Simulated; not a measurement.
# Na2As4Pt2K4, a composed functional: a self-consistent calculation at fixed positions

Program: an electronic-structure code (development build), plane waves with its own PAW datasets. The cell is a known structure type with other elements put in, at an estimated volume, with no exact symmetry. It was generated, and needn't be a real material.

## Input

Lengths are in Å, energies in eV and positions fractional. Keys for the starting density, mixing and convergence are left out.

```yaml
crystal:
  lattice:
    - [-0.00220047, 0.00614232, 6.86542562]
    - [6.80925858, 0.01830893, -0.00219647]
    - [3.42639996, 7.64843558, -3.42688906]
  atoms:
    - { symbol: Na, position: [0.243294, 0.999403, 0.991785] }
    - { symbol: Na, position: [0.756607, 0.979331, 0.022751] }
    - { symbol: As, position: [0.601009, 0.614191, 0.204178] }
    - { symbol: As, position: [0.393838, 0.392083, 0.802391] }
    - { symbol: As, position: [0.909462, 0.841553, 0.786016] }
    - { symbol: As, position: [0.075256, 0.168174, 0.200925] }
    - { symbol: Pt, position: [0.753955, 0.471972, 0.000866] }
    - { symbol: Pt, position: [0.229229, 0.502191, 0.990339] }
    - { symbol: K, position: [0.83853, 0.414319, 0.641262] }
    - { symbol: K, position: [0.18984, 0.585017, 0.356932] }
    - { symbol: K, position: [0.648253, 0.066643, 0.359152] }
    - { symbol: K, position: [0.304632, 0.951244, 0.632782] }
kpoints:
  mp_grid: { grid: [3, 3, 3], shift: [0.0, 0.0, 0.0] }
magnetization:
  spin_polarized: false
scf:
  occupations: { method: fermi_dirac }
  lower_state_search: "off"
hamiltonian:
  pseudopotentials: { kind: paw }
  xc: { exchange: rpbe, correlation: lda }
basis:
  ecutwfc: 420
```

## Result

- Free energy: -54108.9252 eV per cell, -4509.0771 eV per atom (its zero depends on the PAW datasets)
- Energy extrapolated to zero smearing: -54108.7785 eV per cell
- Valence electrons: 150
- k-points at the start of the run: 14
- Spin: not polarised

Electrons near each atom are the smooth valence density's integral over a sphere (radii in Å: Na 1.40, As 1.40, Pt 1.40, K 1.40). The spheres may overlap, only waves up to 11 Å⁻¹ are summed, and the values aren't ionic charges.

| Atom | Electrons |
|---|---|
| Na 1 | 8.32 |
| Na 2 | 8.32 |
| As 3 | 13.90 |
| As 4 | 13.96 |
| As 5 | 13.93 |
| As 6 | 13.99 |
| Pt 7 | 16.75 |
| Pt 8 | 16.73 |
| K 9 | 7.85 |
| K 10 | 7.84 |
| K 11 | 7.85 |
| K 12 | 7.85 |

Long-wave Fourier components of the smooth valence density, as its integral over the cell times exp(-iG·r), in electrons:

| h k l | d, Å | Re | Im |
|---|---|---|---|
| 0 0 1 | 7.642 | 45.6 | -0.05 |
| 1 0 0 | 6.267 | 4.86 | -0.68 |
| 1 0 -1 | 6.258 | -1.66 | -2.03 |
| 0 1 1 | 6.232 | -22.9 | -3.16 |
| 0 1 0 | 6.207 | -21.0 | -2.28 |
| 1 -1 -1 | 4.836 | -1.97 | 0.24 |
| 1 1 0 | 4.833 | 5.65 | -0.23 |
| 1 0 1 | 4.095 | 6.93 | 2.77 |
| 1 1 1 | 4.094 | -23.3 | -0.43 |
| 1 -1 -2 | 4.091 | -30.1 | -0.68 |
| 0 1 2 | 4.090 | -10.3 | -6.70 |
| 1 0 -2 | 4.088 | -6.93 | 2.94 |
| 1 -1 0 | 4.082 | 21.9 | 1.57 |
| 1 1 -1 | 4.075 | 28.0 | 0.22 |

This state isn't known to be the ground state.
